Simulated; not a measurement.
# Y2Al2Rh6, r2SCANh: a self-consistent calculation at fixed positions

Program: an electronic-structure code (development build), plane waves with its own PAW datasets. The cell is a known structure type with other elements put in, at an estimated volume. It was generated, and needn't be a real material.

## Input

Lengths are in Å, energies in eV and positions fractional. Keys for the starting density, mixing and convergence are left out.

```yaml
crystal:
  lattice:
    - [2.017047, 3.493623, 0.0]
    - [-2.017047, 3.493623, 0.0]
    - [0.0, 0.0, 11.532244]
  atoms:
    - { symbol: "Y", position: [0.0, 0.0, 0.0] }
    - { symbol: "Y", position: [0.0, 0.0, 0.5] }
    - { symbol: Al, position: [0.3333, 0.3334, 0.25] }
    - { symbol: Al, position: [0.6666, 0.6667, 0.75] }
    - { symbol: Rh, position: [0.0, 0.0, 0.25] }
    - { symbol: Rh, position: [0.0, 0.0, 0.75] }
    - { symbol: Rh, position: [0.3333, 0.3334, 0.077] }
    - { symbol: Rh, position: [0.6666, 0.6667, 0.577] }
    - { symbol: Rh, position: [0.3333, 0.3334, 0.423] }
    - { symbol: Rh, position: [0.6667, 0.6667, 0.923] }
kpoints:
  mp_grid: { grid: [3, 3, 1], shift: [0, 0, 0] }
magnetization:
  spin_polarized: false
scf:
  occupations: { method: fermi_dirac }
hamiltonian:
  pseudopotentials: { kind: paw }
  xc: r2scanh
basis:
  ecutwfc: 500
```

## Result

The hybrid ran on the mesh above. Its free energy and density were then corrected to a 5×5×2 mesh, by adding the change that an r2SCAN run showed between the two meshes.

- Free energy: -47283.4280 eV per cell, -4728.3428 eV per atom (its zero depends on the PAW datasets)
- Valence electrons: 130
- k-points at the start of the run: 5
- Spin: not polarised

Electrons near each atom are the smooth valence density's integral over a sphere (radii in Å: Y 1.40, Al 1.40, Rh 1.40). The spheres may overlap, only waves up to 11 Å⁻¹ are summed, and the values aren't ionic charges.

| Atom | Electrons |
|---|---|
| Y 1 | 9.68 |
| Y 2 | 9.68 |
| Al 3 | 4.27 |
| Al 4 | 4.27 |
| Rh 5 | 16.50 |
| Rh 6 | 16.50 |
| Rh 7 | 16.86 |
| Rh 8 | 16.86 |
| Rh 9 | 16.86 |
| Rh 10 | 16.86 |

Long-wave Fourier components of the smooth valence density, as its integral over the cell times exp(-iG·r), in electrons:

| h k l | d, Å | Re | Im |
|---|---|---|---|
| 0 0 2 | 5.766 | 17.4 | 0.00 |
| 0 1 0 | 3.494 | 11.4 | 0.01 |
| 1 0 0 | 3.494 | 11.4 | 0.00 |
| 1 1 0 | 3.494 | 11.4 | 0.00 |
| 0 1 1 | 3.344 | -20.3 | 0.01 |
| 0 1 -1 | 3.344 | 20.3 | -0.01 |
| 1 0 1 | 3.344 | -20.3 | 0.00 |
| 1 0 -1 | 3.344 | 20.3 | 0.01 |
| 1 1 1 | 3.344 | 20.3 | 0.00 |
| 1 1 -1 | 3.344 | -20.3 | 0.01 |
| 0 1 2 | 2.988 | -22.6 | 0.00 |
| 0 1 -2 | 2.988 | -22.6 | 0.00 |
| 1 0 2 | 2.988 | -22.6 | 0.00 |
| 1 0 -2 | 2.988 | -22.6 | -0.01 |

This state isn't known to be the ground state.
